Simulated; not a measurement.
# Cs2PbCl6, r2SCAN: a self-consistent calculation at fixed positions

Program: an electronic-structure code (development build), plane waves with its own PAW datasets. The cell is a known structure type with other elements put in, at an estimated volume. It was generated, and needn't be a real material.

## Input

Lengths are in Å, energies in eV and positions fractional. Keys for the starting density, mixing and convergence are left out.

```yaml
crystal:
  lattice:
    - [0.0, 5.21018, 5.21018]
    - [5.21018, 0.0, 5.21018]
    - [5.21018, 5.21018, 0.0]
  atoms:
    - { symbol: Cs, position: [0.25, 0.25, 0.25] }
    - { symbol: Cs, position: [0.75, 0.75, 0.75] }
    - { symbol: Pb, position: [0.0, 0.0, 0.0] }
    - { symbol: Cl, position: [0.76, 0.24, 0.24] }
    - { symbol: Cl, position: [0.24, 0.76, 0.24] }
    - { symbol: Cl, position: [0.24, 0.76, 0.76] }
    - { symbol: Cl, position: [0.76, 0.24, 0.76] }
    - { symbol: Cl, position: [0.24, 0.24, 0.76] }
    - { symbol: Cl, position: [0.76, 0.76, 0.24] }
kpoints:
  mp_grid: { grid: [3, 3, 3], shift: [0.0, 0.0, 0.0] }
magnetization:
  spin_polarized: false
scf:
  occupations: { method: fermi_dirac }
  lower_state_search: "off"
hamiltonian:
  pseudopotentials: { kind: paw }
  xc: r2scan
total_charge: -1
basis:
  ecutwfc: 500
```

## Result

- Free energy: -29803.6561 eV per cell, -3311.5173 eV per atom (its zero depends on the PAW datasets)
- Energy extrapolated to zero smearing: -29803.6081 eV per cell
- Valence electrons: 75
- k-points at the start of the run: 4
- Spin: not polarised

Electrons near each atom are the smooth valence density's integral over a sphere (radii in Å: Cs 1.40, Pb 1.40, Cl 1.28). The spheres may overlap, only waves up to 11 Å⁻¹ are summed, and the values aren't ionic charges.

| Atom | Electrons |
|---|---|
| Cs 1 | 6.70 |
| Cs 2 | 6.70 |
| Pb 3 | 12.21 |
| Cl 4 | 6.28 |
| Cl 5 | 6.28 |
| Cl 6 | 6.28 |
| Cl 7 | 6.28 |
| Cl 8 | 6.28 |
| Cl 9 | 6.28 |

Long-wave Fourier components of the smooth valence density, as its integral over the cell times exp(-iG·r), in electrons:

| h k l | d, Å | Re | Im |
|---|---|---|---|
| 0 0 1 | 6.016 | 13.7 | 0.00 |
| 0 1 0 | 6.016 | 13.7 | 0.00 |
| 1 0 0 | 6.016 | 13.7 | 0.00 |
| 1 1 1 | 6.016 | 13.7 | 0.00 |
| 0 1 1 | 5.210 | 10.5 | 0.00 |
| 1 0 1 | 5.210 | 10.5 | 0.00 |
| 1 1 0 | 5.210 | 10.5 | 0.00 |
| 0 1 -1 | 3.684 | 8.39 | 0.00 |
| 1 0 -1 | 3.684 | 8.39 | 0.00 |
| 1 1 2 | 3.684 | 8.39 | 0.00 |
| 1 -1 0 | 3.684 | 8.39 | 0.00 |
| 1 2 1 | 3.684 | 8.39 | 0.00 |
| 2 1 1 | 3.684 | 8.39 | 0.00 |
| 0 1 2 | 3.142 | 7.31 | 0.00 |

This state isn't known to be the ground state.
